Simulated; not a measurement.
# Eu2Se8Rb2P2, PBE: a self-consistent calculation at fixed positions

Program: an electronic-structure code (development build), plane waves with its own PAW datasets. The cell is a known structure type with other elements put in, then strained and with its atoms displaced. It was generated, and needn't be a real material.

## Input

Lengths are in Å, energies in eV and positions fractional. Keys for the starting density, mixing and convergence are left out.

```yaml
crystal:
  lattice:
    - [6.90349, -0.12654, -0.086428]
    - [-0.128484, 6.98775, -0.050667]
    - [-2.877554, -0.012046, 8.601017]
  atoms:
    - { symbol: Eu, position: [0.714452, 0.256411, 0.545602], spin: 7.0 }
    - { symbol: Eu, position: [0.294345, 0.765034, 0.45936], spin: 7.0 }
    - { symbol: Se, position: [0.133627, 0.267047, 0.876035] }
    - { symbol: Se, position: [0.916687, 0.750716, 0.164381] }
    - { symbol: Se, position: [0.138551, 0.241288, 0.42438] }
    - { symbol: Se, position: [0.837664, 0.760851, 0.525115] }
    - { symbol: Se, position: [0.482136, 0.03805, 0.228282] }
    - { symbol: Se, position: [0.494978, 0.515141, 0.763476] }
    - { symbol: Se, position: [0.521804, 0.982515, 0.724378] }
    - { symbol: Se, position: [0.493607, 0.518535, 0.266763] }
    - { symbol: Rb, position: [0.778573, 0.253777, 0.086682] }
    - { symbol: Rb, position: [0.255346, 0.738859, 0.9156] }
    - { symbol: P, position: [0.302177, 0.277558, 0.687801] }
    - { symbol: P, position: [0.637214, 0.765793, 0.285463] }
kpoints:
  mp_grid: { grid: [3, 3, 2], shift: [0.0, 0.0, 0.5] }
magnetization:
  spin_polarized: true
scf:
  occupations: { method: fermi_dirac }
hamiltonian:
  pseudopotentials: { kind: paw }
  xc: pbe
basis:
  ecutwfc: 420
```

## Result

- Free energy: -69342.2954 eV per cell, -4953.0211 eV per atom (its zero depends on the PAW datasets)
- Energy extrapolated to zero smearing: -69342.2045 eV per cell
- Valence electrons: 190
- k-points at the start of the run: 9
- Spin: collinear
- Total spin moment of the cell: about 13.7 μB

Electrons near each atom are the smooth valence density's integral over a sphere (radii in Å: Eu 1.40, Se 1.40, Rb 1.40, P 1.39). The spheres may overlap, only waves up to 11 Å⁻¹ are summed, and the values aren't ionic charges. The spin moments are the program's own, from other spheres that don't overlap.

| Atom | Electrons | Spin moment, μB |
|---|---|---|
| Eu 1 | 14.71 | 6.77 |
| Eu 2 | 14.76 | 6.66 |
| Se 3 | 14.96 | 0.00 |
| Se 4 | 14.94 | 0.00 |
| Se 5 | 15.01 | -0.01 |
| Se 6 | 15.14 | -0.01 |
| Se 7 | 15.13 | -0.01 |
| Se 8 | 15.29 | -0.01 |
| Se 9 | 15.02 | -0.03 |
| Se 10 | 15.47 | -0.01 |
| Rb 11 | 7.48 | 0.00 |
| Rb 12 | 7.49 | 0.00 |
| P 13 | 4.88 | 0.01 |
| P 14 | 5.47 | 0.01 |

Long-wave Fourier components of the smooth valence density, as its integral over the cell times exp(-iG·r), in electrons:

| h k l | d, Å | Re | Im |
|---|---|---|---|
| 0 0 1 | 8.564 | -29.3 | -6.77 |
| 0 1 0 | 6.984 | -0.12 | 1.39 |
| 1 0 0 | 6.516 | -28.6 | -3.58 |
| 1 0 -1 | 6.276 | -2.21 | 0.27 |
| 0 1 -1 | 5.453 | -19.9 | -1.81 |
| 0 1 1 | 5.372 | 12.0 | -6.92 |
| 1 -1 0 | 4.861 | 7.10 | 5.18 |
| 1 -1 -1 | 4.732 | 16.2 | 3.24 |
| 1 1 0 | 4.673 | -6.71 | -1.02 |
| 1 1 -1 | 4.607 | -8.78 | 1.14 |
| 1 0 1 | 4.518 | 13.5 | -12.0 |
| 1 0 -2 | 4.284 | 6.62 | -3.12 |
| 0 0 2 | 4.282 | -14.4 | 4.00 |
| 1 -1 1 | 3.856 | -14.0 | -1.47 |

This state isn't known to be the ground state.
